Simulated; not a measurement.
# Se6Cl2Pt2Bi4, r2SCAN: a self-consistent calculation at fixed positions

Program: an electronic-structure code (development build), plane waves with its own PAW datasets. The cell is a known structure type with other elements put in, at an estimated volume. It was generated, and needn't be a real material.

## Input

Lengths are in Å, energies in eV and positions fractional. Keys for the starting density, mixing and convergence are left out.

```yaml
crystal:
  lattice:
    - [7.962209, 0.0, 0.0]
    - [0.0, 4.10073, 0.0]
    - [-2.721888, 0.0, 10.780506]
  atoms:
    - { symbol: Se, position: [0.04734, 0.25, 0.1522] }
    - { symbol: Se, position: [0.95266, 0.75, 0.8478] }
    - { symbol: Se, position: [0.20156, 0.25, 0.66381] }
    - { symbol: Se, position: [0.79844, 0.75, 0.33619] }
    - { symbol: Cl, position: [0.5955, 0.25, 0.8998] }
    - { symbol: Cl, position: [0.4045, 0.75, 0.1002] }
    - { symbol: Pt, position: [0.04709, 0.25, 0.41366] }
    - { symbol: Pt, position: [0.95291, 0.75, 0.58634] }
    - { symbol: Se, position: [0.69322, 0.25, 0.587] }
    - { symbol: Se, position: [0.30678, 0.75, 0.413] }
    - { symbol: Bi, position: [0.53023, 0.25, 0.3434] }
    - { symbol: Bi, position: [0.46977, 0.75, 0.6566] }
    - { symbol: Bi, position: [0.18924, 0.25, 0.93262] }
    - { symbol: Bi, position: [0.81076, 0.75, 0.06738] }
kpoints:
  mp_grid: { grid: [3, 5, 2], shift: [0.0, 0.0, 0.5] }
magnetization:
  spin_polarized: false
scf:
  occupations: { method: fermi_dirac }
  lower_state_search: "off"
hamiltonian:
  pseudopotentials: { kind: paw }
  xc: r2scan
basis:
  ecutwfc: 500
```

## Result

- Free energy: -109757.9135 eV per cell, -7839.8510 eV per atom (its zero depends on the PAW datasets)
- Energy extrapolated to zero smearing: -109757.8198 eV per cell
- Valence electrons: 206
- k-points at the start of the run: 9
- Spin: not polarised

Electrons near each atom are the smooth valence density's integral over a sphere (radii in Å: Se 1.40, Cl 1.28, Pt 1.40, Bi 1.40). The spheres may overlap, only waves up to 11 Å⁻¹ are summed, and the values aren't ionic charges.

| Atom | Electrons |
|---|---|
| Se 1 | 14.99 |
| Se 2 | 14.99 |
| Se 3 | 14.95 |
| Se 4 | 14.95 |
| Cl 5 | 6.20 |
| Cl 6 | 6.20 |
| Pt 7 | 16.70 |
| Pt 8 | 16.70 |
| Se 9 | 14.98 |
| Se 10 | 14.98 |
| Bi 11 | 12.67 |
| Bi 12 | 12.67 |
| Bi 13 | 12.61 |
| Bi 14 | 12.61 |

Long-wave Fourier components of the smooth valence density, as its integral over the cell times exp(-iG·r), in electrons:

| h k l | d, Å | Re | Im |
|---|---|---|---|
| 0 0 1 | 10.780 | -33.2 | 0.00 |
| 1 0 0 | 7.720 | 32.2 | 0.00 |
| 1 0 -1 | 7.161 | 0.83 | 0.00 |
| 1 0 1 | 5.655 | 14.8 | 0.00 |
| 0 0 2 | 5.390 | 14.6 | 0.00 |
| 1 0 -2 | 5.036 | 2.06 | 0.00 |
| 1 0 2 | 3.985 | 11.1 | 0.00 |
| 2 0 -1 | 3.954 | -6.90 | 0.00 |
| 2 0 0 | 3.860 | 10.7 | 0.00 |
| 0 1 1 | 3.833 | -2.34 | 0.00 |
| 0 1 -1 | 3.833 | 2.34 | 0.00 |
| 1 1 0 | 3.622 | -23.6 | 0.00 |
| 1 -1 0 | 3.622 | 23.6 | 0.00 |
| 1 0 -3 | 3.614 | -9.67 | 0.00 |

This state isn't known to be the ground state.
